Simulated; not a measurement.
# Ge8Cu4Fe7Sn, PBEsol: a self-consistent calculation at fixed positions

Program: an electronic-structure code (development build), plane waves with its own PAW datasets. The cell is a crystal's, with a point defect. It was generated, and needn't be a real material.

## Input

Lengths are in Å, energies in eV and positions fractional. Keys for the starting density, mixing and convergence are left out.

```yaml
crystal:
  lattice:
    - [5.067324, 4.02684, 0.006199]
    - [-5.067381, 4.026911, 0.000111]
    - [0.004144, 0.005386, 6.878636]
  atoms:
    - { symbol: Ge, position: [0.39118, 0.119673, 0.811435] }
    - { symbol: Ge, position: [0.898091, 0.629595, 0.784708] }
    - { symbol: Ge, position: [0.148901, 0.400397, 0.210978] }
    - { symbol: Ge, position: [0.625195, 0.876686, 0.190758] }
    - { symbol: Cu, position: [0.019934, 0.998224, 0.996296] }
    - { symbol: Cu, position: [0.494861, 0.497932, 0.97699] }
    - { symbol: Cu, position: [0.747031, 0.23092, 0.000496] }
    - { symbol: Cu, position: [0.242287, 0.73061, 0.992201] }
    - { symbol: Fe, position: [0.384641, 0.092066, 0.147418] }
    - { symbol: Fe, position: [0.868228, 0.642972, 0.147611] }
    - { symbol: Fe, position: [0.101217, 0.37673, 0.837862] }
    - { symbol: Sn, position: [0.653968, 0.891912, 0.840454] }
    - { symbol: Fe, position: [0.23414, 0.229888, 0.508441] }
    - { symbol: Fe, position: [0.733713, 0.768867, 0.489631] }
    - { symbol: Fe, position: [0.489346, 0.999006, 0.507567] }
    - { symbol: Fe, position: [0.986974, 0.495643, 0.503137] }
    - { symbol: Ge, position: [0.629436, 0.399285, 0.385405] }
    - { symbol: Ge, position: [0.133031, 0.875272, 0.380792] }
    - { symbol: Ge, position: [0.863469, 0.112402, 0.613611] }
    - { symbol: Ge, position: [0.362422, 0.613634, 0.622772] }
kpoints:
  mp_grid: { grid: [3, 3, 3], shift: [0.5, 0.5, 0.0] }
magnetization:
  spin_polarized: false
scf:
  occupations: { method: fermi_dirac }
  lower_state_search: "off"
hamiltonian:
  pseudopotentials: { kind: paw }
  xc: pbesol
basis:
  ecutwfc: 420
```

## Result

- Free energy: -97471.0432 eV per cell, -4873.5522 eV per atom (its zero depends on the PAW datasets)
- Energy extrapolated to zero smearing: -97470.6985 eV per cell
- Valence electrons: 314
- k-points at the start of the run: 14
- Spin: not polarised

Electrons near each atom are the smooth valence density's integral over a sphere (radii in Å: Ge 1.40, Cu 1.40, Fe 1.40, Sn 1.40). The spheres may overlap, only waves up to 11 Å⁻¹ are summed, and the values aren't ionic charges.

| Atom | Electrons |
|---|---|
| Ge 1 | 13.33 |
| Ge 2 | 13.27 |
| Ge 3 | 13.00 |
| Ge 4 | 13.37 |
| Cu 5 | 18.75 |
| Cu 6 | 18.64 |
| Cu 7 | 18.81 |
| Cu 8 | 18.82 |
| Fe 9 | 15.98 |
| Fe 10 | 15.88 |
| Fe 11 | 15.98 |
| Sn 12 | 12.99 |
| Fe 13 | 16.02 |
| Fe 14 | 16.23 |
| Fe 15 | 16.18 |
| Fe 16 | 16.17 |
| Ge 17 | 12.98 |
| Ge 18 | 13.08 |
| Ge 19 | 13.37 |
| Ge 20 | 13.07 |

Long-wave Fourier components of the smooth valence density, as its integral over the cell times exp(-iG·r), in electrons:

| h k l | d, Å | Re | Im |
|---|---|---|---|
| 0 0 1 | 6.879 | 21.7 | 4.03 |
| 0 1 0 | 6.305 | 3.78 | 3.91 |
| 1 0 0 | 6.305 | 3.07 | -2.18 |
| 1 -1 0 | 5.067 | -5.65 | -0.07 |
| 1 0 1 | 4.653 | 1.38 | 1.66 |
| 0 1 1 | 4.649 | 7.47 | -3.42 |
| 0 1 -1 | 4.647 | -5.89 | 4.05 |
| 1 0 -1 | 4.643 | -1.96 | -6.88 |
| 1 -1 1 | 4.082 | -30.7 | -5.18 |
| 1 -1 -1 | 4.077 | 24.7 | -1.00 |
| 1 1 0 | 4.027 | -36.4 | 5.70 |
| 1 1 1 | 3.478 | 37.1 | 13.7 |
| 1 1 -1 | 3.473 | 45.9 | 5.23 |
| 0 0 2 | 3.439 | 64.1 | 0.33 |

This state isn't known to be the ground state.
